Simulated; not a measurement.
# O6Ba2MoCo, PBE: a self-consistent calculation at fixed positions

Program: an electronic-structure code (development build), plane waves with its own PAW datasets. The cell is strained, with displaced atoms. It was generated, and needn't be a real material.

## Input

Lengths are in Å, energies in eV and positions fractional. Keys for the starting density, mixing and convergence are left out.

```yaml
crystal:
  lattice:
    - [0.006284, 4.009451, 4.024502]
    - [4.047378, -0.026288, 4.057074]
    - [4.032725, 4.027371, -0.011636]
  atoms:
    - { symbol: O, position: [0.734851, 0.25933, 0.269882] }
    - { symbol: O, position: [0.237865, 0.747995, 0.264023] }
    - { symbol: O, position: [0.275162, 0.716771, 0.765796] }
    - { symbol: O, position: [0.744657, 0.268481, 0.739596] }
    - { symbol: O, position: [0.260536, 0.245228, 0.757753] }
    - { symbol: O, position: [0.75262, 0.736687, 0.257412] }
    - { symbol: Ba, position: [0.280994, 0.242868, 0.232221] }
    - { symbol: Ba, position: [0.769787, 0.731625, 0.754352] }
    - { symbol: Mo, position: [0.505304, 0.502382, 0.470704] }
    - { symbol: Co, position: [0.011223, 0.972006, 0.989244] }
kpoints:
  mp_grid: { grid: [4, 4, 4], shift: [0.0, 0.0, 0.0] }
magnetization:
  spin_polarized: false
scf:
  occupations: { method: tetrahedron }
  lower_state_search: "off"
hamiltonian:
  pseudopotentials: { kind: paw }
  xc: pbe
basis:
  ecutwfc: 420
```

## Result

- Free energy: -25391.8340 eV per cell, -2539.1834 eV per atom (its zero depends on the PAW datasets)
- Valence electrons: 87
- k-points at the start of the run: 36
- Spin: not polarised

Electrons near each atom are the smooth valence density's integral over a sphere (radii in Å: O 0.95, Ba 1.40, Mo 1.40, Co 1.39). The spheres may overlap, only waves up to 11 Å⁻¹ are summed, and the values aren't ionic charges.

| Atom | Electrons |
|---|---|
| O 1 | 5.75 |
| O 2 | 5.70 |
| O 3 | 5.67 |
| O 4 | 5.65 |
| O 5 | 5.64 |
| O 6 | 5.69 |
| Ba 7 | 7.42 |
| Ba 8 | 7.43 |
| Mo 9 | 13.53 |
| Co 10 | 16.77 |

Long-wave Fourier components of the smooth valence density, as its integral over the cell times exp(-iG·r), in electrons:

| h k l | d, Å | Re | Im |
|---|---|---|---|
| 0 1 0 | 4.691 | 1.16 | 2.57 |
| 0 0 1 | 4.669 | 4.31 | -0.69 |
| 1 1 1 | 4.651 | 3.48 | 1.24 |
| 1 0 0 | 4.641 | 2.41 | -0.59 |
| 1 1 0 | 4.046 | 23.2 | 2.19 |
| 0 1 1 | 4.037 | 23.0 | 3.53 |
| 1 0 1 | 4.031 | 23.1 | -0.20 |
| 0 1 -1 | 2.872 | 16.6 | 1.19 |
| 1 2 1 | 2.865 | 16.2 | 4.54 |
| 1 -1 0 | 2.856 | 16.6 | -5.48 |
| 1 0 -1 | 2.850 | 16.4 | -4.66 |
| 1 1 2 | 2.850 | 16.2 | 6.25 |
| 2 1 1 | 2.840 | 16.5 | 0.15 |
| 1 2 0 | 2.450 | 3.62 | 3.47 |

This state isn't known to be the ground state.
